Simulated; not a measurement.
# Sr4Sn2S8, PBEsol: a self-consistent calculation at fixed positions

Program: an electronic-structure code (development build), plane waves with its own PAW datasets. The cell is a known structure type with other elements put in, at an estimated volume, with no exact symmetry. It was generated, and needn't be a real material.

## Input

Lengths are in Å, energies in eV and positions fractional. Keys for the starting density, mixing and convergence are left out.

```yaml
crystal:
  lattice:
    - [-10.09708146, -0.26543328, -0.28837407]
    - [-0.03248081, -5.16889014, 3.59684401]
    - [0.24183727, 5.17865785, 3.61074887]
  atoms:
    - { symbol: Sr, position: [0.00405, 0.237109, 0.204708] }
    - { symbol: Sr, position: [0.475709, 0.228753, 0.20231] }
    - { symbol: Sr, position: [0.734809, 0.467514, 0.816788] }
    - { symbol: Sr, position: [0.235944, 0.87439, 0.466338] }
    - { symbol: Sn, position: [0.7617, 0.899848, 0.478574] }
    - { symbol: Sn, position: [0.272655, 0.483575, 0.95277] }
    - { symbol: S, position: [0.941787, 0.079667, 0.577901] }
    - { symbol: S, position: [0.063006, 0.68486, 0.104456] }
    - { symbol: S, position: [0.54799, 0.086198, 0.648728] }
    - { symbol: S, position: [0.447644, 0.673957, 0.104052] }
    - { symbol: S, position: [0.755977, 0.499668, 0.382615] }
    - { symbol: S, position: [0.23869, 0.388759, 0.516254] }
    - { symbol: S, position: [0.741554, 0.922839, 0.127999] }
    - { symbol: S, position: [0.223604, 0.077086, 0.945137] }
kpoints:
  mp_grid: { grid: [2, 3, 3], shift: [0.0, 0.0, 0.0] }
magnetization:
  spin_polarized: false
scf:
  occupations: { method: fermi_dirac, width: 0.1464 }
  lower_state_search: "off"
hamiltonian:
  pseudopotentials: { kind: paw }
  xc: pbesol
basis:
  ecutwfc: 420
```

## Result

- Free energy: -32964.1051 eV per cell, -2354.5789 eV per atom (its zero depends on the PAW datasets)
- Energy extrapolated to zero smearing: -32964.1038 eV per cell
- Valence electrons: 116
- k-points at the start of the run: 10
- Spin: not polarised

Electrons near each atom are the smooth valence density's integral over a sphere (radii in Å: Sr 1.40, Sn 1.40, S 1.32). The spheres may overlap, only waves up to 11 Å⁻¹ are summed, and the values aren't ionic charges.

| Atom | Electrons |
|---|---|
| Sr 1 | 8.04 |
| Sr 2 | 8.00 |
| Sr 3 | 8.03 |
| Sr 4 | 8.07 |
| Sn 5 | 12.77 |
| Sn 6 | 12.51 |
| S 7 | 5.58 |
| S 8 | 5.28 |
| S 9 | 5.23 |
| S 10 | 5.50 |
| S 11 | 5.36 |
| S 12 | 5.27 |
| S 13 | 5.44 |
| S 14 | 5.31 |

Long-wave Fourier components of the smooth valence density, as its integral over the cell times exp(-iG·r), in electrons:

| h k l | d, Å | Re | Im |
|---|---|---|---|
| 1 0 0 | 10.074 | 0.17 | -1.76 |
| 0 0 1 | 5.909 | -0.37 | -12.0 |
| 0 1 0 | 5.906 | 1.80 | -4.97 |
| 1 0 -1 | 5.278 | -4.59 | -14.3 |
| 0 1 -1 | 5.168 | -23.0 | -0.10 |
| 1 -1 0 | 5.133 | 8.50 | 10.1 |
| 1 1 0 | 5.058 | -1.92 | 11.4 |
| 2 0 0 | 5.037 | -25.7 | 1.51 |
| 1 0 1 | 4.933 | -4.32 | -19.1 |
| 1 1 -1 | 4.700 | -0.42 | -0.52 |
| 1 -1 1 | 4.503 | 3.20 | 0.57 |
| 2 0 -1 | 3.988 | 5.81 | 12.5 |
| 2 -1 0 | 3.865 | 5.90 | 12.9 |
| 2 1 0 | 3.801 | 8.17 | -16.4 |

This state isn't known to be the ground state.
